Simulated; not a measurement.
# YPd2Si2, HSE06: a self-consistent calculation at fixed positions

Program: an electronic-structure code (development build), plane waves with its own PAW datasets. The cell is strained, with displaced atoms. It was generated, and needn't be a real material.

## Input

Lengths are in Å, energies in eV and positions fractional. Keys for the starting density, mixing and convergence are left out.

```yaml
crystal:
  lattice:
    - [-0.028022, 4.113306, 0.092403]
    - [4.037192, -0.028022, 0.069226]
    - [1.922, 1.932408, -4.889146]
  atoms:
    - { symbol: "Y", position: [0.99117, 0.99773, 0.001728] }
    - { symbol: Pd, position: [0.755896, 0.269591, 0.503632], spin: 1.0 }
    - { symbol: Pd, position: [0.253952, 0.763675, 0.495903], spin: 1.0 }
    - { symbol: Si, position: [0.383705, 0.379446, 0.253745] }
    - { symbol: Si, position: [0.637959, 0.625909, 0.739337] }
kpoints:
  mp_grid: { grid: [3, 3, 2], shift: [0, 0, 0] }
magnetization:
  spin_polarized: true
scf:
  occupations: { method: fermi_dirac }
hamiltonian:
  pseudopotentials: { kind: paw }
  xc: hse06
basis:
  ecutwfc: 420
```

## Result

The hybrid ran on the mesh above. Its free energy and density were then corrected to a 5×5×4 mesh, by adding the change that a PBE run showed between the two meshes.

- Free energy: -19079.0308 eV per cell, -3815.8062 eV per atom (its zero depends on the PAW datasets)
- Valence electrons: 55
- k-points at the start of the run: 10
- Spin: collinear, with every site's spin moment under 0.01 μB

Electrons near each atom are the smooth valence density's integral over a sphere (radii in Å: Y 1.40, Pd 1.40, Si 1.40). The spheres may overlap, only waves up to 11 Å⁻¹ are summed, and the values aren't ionic charges.

| Atom | Electrons |
|---|---|
| Y 1 | 8.81 |
| Pd 2 | 17.83 |
| Pd 3 | 17.80 |
| Si 4 | 3.82 |
| Si 5 | 3.90 |

Long-wave Fourier components of the smooth valence density, as its integral over the cell times exp(-iG·r), in electrons:

| h k l | d, Å | Re | Im |
|---|---|---|---|
| 0 0 1 | 4.964 | -22.6 | -0.14 |
| 1 0 0 | 3.859 | 4.24 | 0.55 |
| 0 1 0 | 3.784 | 3.48 | 0.20 |
| 1 0 1 | 3.738 | 3.25 | 0.44 |
| 0 1 1 | 3.694 | 5.29 | -0.11 |
| 1 -1 0 | 2.901 | -15.8 | -1.59 |
| 1 1 1 | 2.858 | -15.6 | 3.19 |
| 1 0 -1 | 2.636 | 5.81 | 0.19 |
| 0 1 -1 | 2.603 | 5.15 | 0.10 |
| 1 1 0 | 2.539 | 24.0 | -2.43 |
| 1 0 2 | 2.523 | 6.05 | 0.09 |
| 0 1 2 | 2.517 | 3.60 | 0.14 |
| 1 -1 -1 | 2.513 | 23.8 | 1.67 |
| 1 -1 1 | 2.497 | 23.7 | 1.62 |

This state isn't known to be the ground state.
